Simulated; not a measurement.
# Si2Ni2Tm, PBE: a self-consistent calculation at fixed positions

Program: an electronic-structure code (development build), plane waves with its own PAW datasets. The cell is disordered. It was generated, and needn't be a real material.

## Input

Lengths are in Å, energies in eV and positions fractional. Keys for the starting density, mixing and convergence are left out.

```yaml
crystal:
  lattice:
    - [3.999794, -0.310694, -0.248941]
    - [0.339011, 4.615555, -0.634447]
    - [-0.766759, 0.079898, 4.21364]
  atoms:
    - { symbol: Si, position: [0.63375, 0.621825, 0.505691] }
    - { symbol: Si, position: [0.570017, 0.056682, 0.260798] }
    - { symbol: Ni, position: [0.640946, 0.185207, 0.795962] }
    - { symbol: Ni, position: [0.073774, 0.299482, 0.542862] }
    - { symbol: Tm, position: [0.033273, 0.686101, 0.099144] }
kpoints:
  mp_grid: { grid: [5, 4, 5], shift: [0.5, 0.0, 0.0] }
magnetization:
  spin_polarized: false
scf:
  occupations: { method: fermi_dirac }
  lower_state_search: "off"
hamiltonian:
  pseudopotentials: { kind: paw }
  xc: pbe
basis:
  ecutwfc: 420
```

## Result

- Free energy: -25862.8930 eV per cell, -5172.5786 eV per atom (its zero depends on the PAW datasets)
- Energy extrapolated to zero smearing: -25862.6984 eV per cell
- Valence electrons: 67
- k-points at the start of the run: 51
- Spin: not polarised

Electrons near each atom are the smooth valence density's integral over a sphere (radii in Å: Si 1.40, Ni 1.38, Tm 1.40). The spheres may overlap, only waves up to 11 Å⁻¹ are summed, and the values aren't ionic charges.

| Atom | Electrons |
|---|---|
| Si 1 | 3.66 |
| Si 2 | 3.83 |
| Ni 3 | 17.96 |
| Ni 4 | 17.86 |
| Tm 5 | 21.19 |

Long-wave Fourier components of the smooth valence density, as the integral over the cell of the density times exp(-iG·r), in electrons:

| h k l | d, Å | Re | Im |
|---|---|---|---|
| 0 1 0 | 4.631 | -5.52 | -11.2 |
| 0 0 1 | 4.122 | 2.28 | 6.13 |
| 1 0 0 | 3.900 | 18.6 | 3.46 |
| 0 1 -1 | 3.301 | -23.1 | 14.1 |
| 1 0 -1 | 3.253 | 9.57 | 18.9 |
| 1 -1 0 | 3.025 | -20.2 | -3.17 |
| 1 1 0 | 2.943 | -6.98 | 17.3 |
| 0 1 1 | 2.896 | 24.4 | 26.2 |
| 1 1 -1 | 2.769 | 7.69 | 19.5 |
| 1 -1 -1 | 2.567 | -5.68 | -16.7 |
| 1 0 1 | 2.542 | -10.6 | -6.87 |
| 1 -1 1 | 2.328 | -17.5 | -26.5 |
| 0 2 0 | 2.316 | -26.4 | -11.8 |
| 0 2 -1 | 2.142 | -1.22 | -10.8 |

This state isn't known to be the ground state. Spin polarisation was switched off, and a magnetic state may lie much lower.
